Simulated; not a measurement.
# Ta4O4, PBE: a self-consistent calculation at fixed positions

Program: an electronic-structure code (development build), plane waves with its own PAW datasets. The cell is strained, with displaced atoms. It was generated, and needn't be a real material.

## Input

Lengths are in Å, energies in eV and positions fractional. Keys for the starting density, mixing and convergence are left out.

```yaml
crystal:
  lattice:
    - [-2.136386, 2.298174, 4.480805]
    - [2.285291, -2.193983, 4.503161]
    - [2.126837, 2.162078, 0.063274]
  atoms:
    - { symbol: Ta, position: [0.988523, 0.009493, 0.98088] }
    - { symbol: Ta, position: [0.999661, 0.493598, 0.48603] }
    - { symbol: Ta, position: [0.491404, 0.003529, 0.501544] }
    - { symbol: Ta, position: [0.51126, 0.503973, 0.008907] }
    - { symbol: O, position: [0.239466, 0.258242, 0.00351] }
    - { symbol: O, position: [0.256853, 0.745236, 0.496873] }
    - { symbol: O, position: [0.75119, 0.249065, 0.505211] }
    - { symbol: O, position: [0.756822, 0.743439, 0.982201] }
kpoints:
  mp_grid: { grid: [4, 4, 6], shift: [0.5, 0.5, 0.5] }
magnetization:
  spin_polarized: false
scf:
  occupations: { method: fermi_dirac, width: 0.0337 }
  lower_state_search: "off"
hamiltonian:
  pseudopotentials: { kind: paw }
  xc: pbe
basis:
  ecutwfc: 420
```

## Result

- Free energy: -41995.4267 eV per cell, -5249.4283 eV per atom (its zero depends on the PAW datasets)
- Energy extrapolated to zero smearing: -41995.4162 eV per cell
- Valence electrons: 76
- k-points at the start of the run: 48
- Spin: not polarised

Electrons near each atom are the smooth valence density's integral over a sphere (radii in Å: Ta 1.40, O 0.95). The spheres may overlap, only waves up to 11 Å⁻¹ are summed, and the values aren't ionic charges.

| Atom | Electrons |
|---|---|
| Ta 1 | 11.56 |
| Ta 2 | 11.64 |
| Ta 3 | 11.49 |
| Ta 4 | 11.58 |
| O 5 | 5.84 |
| O 6 | 5.80 |
| O 7 | 5.86 |
| O 8 | 5.83 |

Long-wave Fourier components of the smooth valence density, as its integral over the cell times exp(-iG·r), in electrons:

| h k l | d, Å | Re | Im |
|---|---|---|---|
| 0 1 0 | 5.177 | -0.62 | -0.99 |
| 1 0 0 | 5.140 | 0.40 | 0.93 |
| 1 1 0 | 4.489 | -0.03 | -1.65 |
| 1 -1 0 | 3.151 | -0.08 | 0.87 |
| 0 0 1 | 3.031 | -0.06 | 0.36 |
| 1 2 0 | 2.711 | 0.30 | 0.88 |
| 2 1 0 | 2.696 | -0.68 | 1.68 |
| 1 0 1 | 2.654 | -0.25 | 1.57 |
| 0 1 1 | 2.627 | -0.59 | 1.66 |
| 0 1 -1 | 2.604 | -0.02 | -1.39 |
| 0 2 0 | 2.588 | 6.10 | -0.94 |
| 2 0 0 | 2.570 | 5.86 | 0.85 |
| 1 0 -1 | 2.570 | 1.24 | 0.61 |
| 1 1 1 | 2.561 | 5.71 | 0.43 |

This state isn't known to be the ground state.
